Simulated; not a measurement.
# Ag4Hg2S4, PBE: a self-consistent calculation at fixed positions

Program: an electronic-structure code (development build), plane waves with its own PAW datasets. The cell is strained, with displaced atoms. It was generated, and needn't be a real material.

## Input

Lengths are in Å, energies in eV and positions fractional. Keys for the starting density, mixing and convergence are left out.

```yaml
crystal:
  lattice:
    - [4.079512, -0.014797, -0.040789]
    - [-0.029323, 8.303647, -0.075669]
    - [-2.020079, -0.052357, 6.450798]
  atoms:
    - { symbol: Ag, position: [0.620382, 0.184509, 0.432788] }
    - { symbol: Ag, position: [0.397394, 0.631519, 0.083672] }
    - { symbol: Ag, position: [0.329575, 0.833342, 0.625192] }
    - { symbol: Ag, position: [0.658455, 0.336927, 0.949347] }
    - { symbol: Hg, position: [0.999754, 0.027808, 0.989028] }
    - { symbol: Hg, position: [0.992261, 0.495317, 0.481243] }
    - { symbol: S, position: [0.255328, 0.337988, 0.211187] }
    - { symbol: S, position: [0.770787, 0.843157, 0.225091] }
    - { symbol: S, position: [0.908247, 0.642184, 0.819275] }
    - { symbol: S, position: [0.154902, 0.148819, 0.726907] }
kpoints:
  mp_grid: { grid: [5, 2, 3], shift: [0.0, 0.5, 0.0] }
magnetization:
  spin_polarized: false
scf:
  occupations: { method: cold, width: 0.0558 }
  lower_state_search: "off"
hamiltonian:
  pseudopotentials: { kind: paw }
  xc: pbe
basis:
  ecutwfc: 420
```

## Result

- Free energy: -61595.9101 eV per cell, -6159.5910 eV per atom (its zero depends on the PAW datasets)
- Energy extrapolated to zero smearing: -61595.9101 eV per cell
- Valence electrons: 140
- k-points at the start of the run: 15
- Spin: not polarised

Electrons near each atom are the smooth valence density's integral over a sphere (radii in Å: Ag 1.40, Hg 1.40, S 1.32). The spheres may overlap, only waves up to 11 Å⁻¹ are summed, and the values aren't ionic charges.

| Atom | Electrons |
|---|---|
| Ag 1 | 18.16 |
| Ag 2 | 18.25 |
| Ag 3 | 17.81 |
| Ag 4 | 17.97 |
| Hg 5 | 18.61 |
| Hg 6 | 18.44 |
| S 7 | 5.43 |
| S 8 | 5.23 |
| S 9 | 5.27 |
| S 10 | 5.37 |

Long-wave Fourier components of the smooth valence density, as its integral over the cell times exp(-iG·r), in electrons:

| h k l | d, Å | Re | Im |
|---|---|---|---|
| 0 1 0 | 8.302 | -5.60 | -6.98 |
| 0 0 1 | 6.429 | 6.84 | 0.70 |
| 0 1 -1 | 5.130 | 7.14 | -8.91 |
| 0 1 1 | 5.039 | -3.22 | 8.94 |
| 0 2 0 | 4.151 | -1.59 | -4.34 |
| 1 0 -1 | 3.897 | -8.25 | -2.26 |
| 1 0 0 | 3.881 | -2.26 | 0.39 |
| 1 -1 0 | 3.533 | -23.0 | -2.65 |
| 1 -1 -1 | 3.529 | 30.4 | 14.7 |
| 1 1 -1 | 3.526 | 22.5 | -9.52 |
| 0 2 -1 | 3.517 | 16.3 | -2.70 |
| 1 1 0 | 3.499 | 30.0 | -2.54 |
| 0 2 1 | 3.458 | -6.31 | -6.88 |
| 0 0 2 | 3.215 | 41.7 | -2.91 |

This state isn't known to be the ground state.
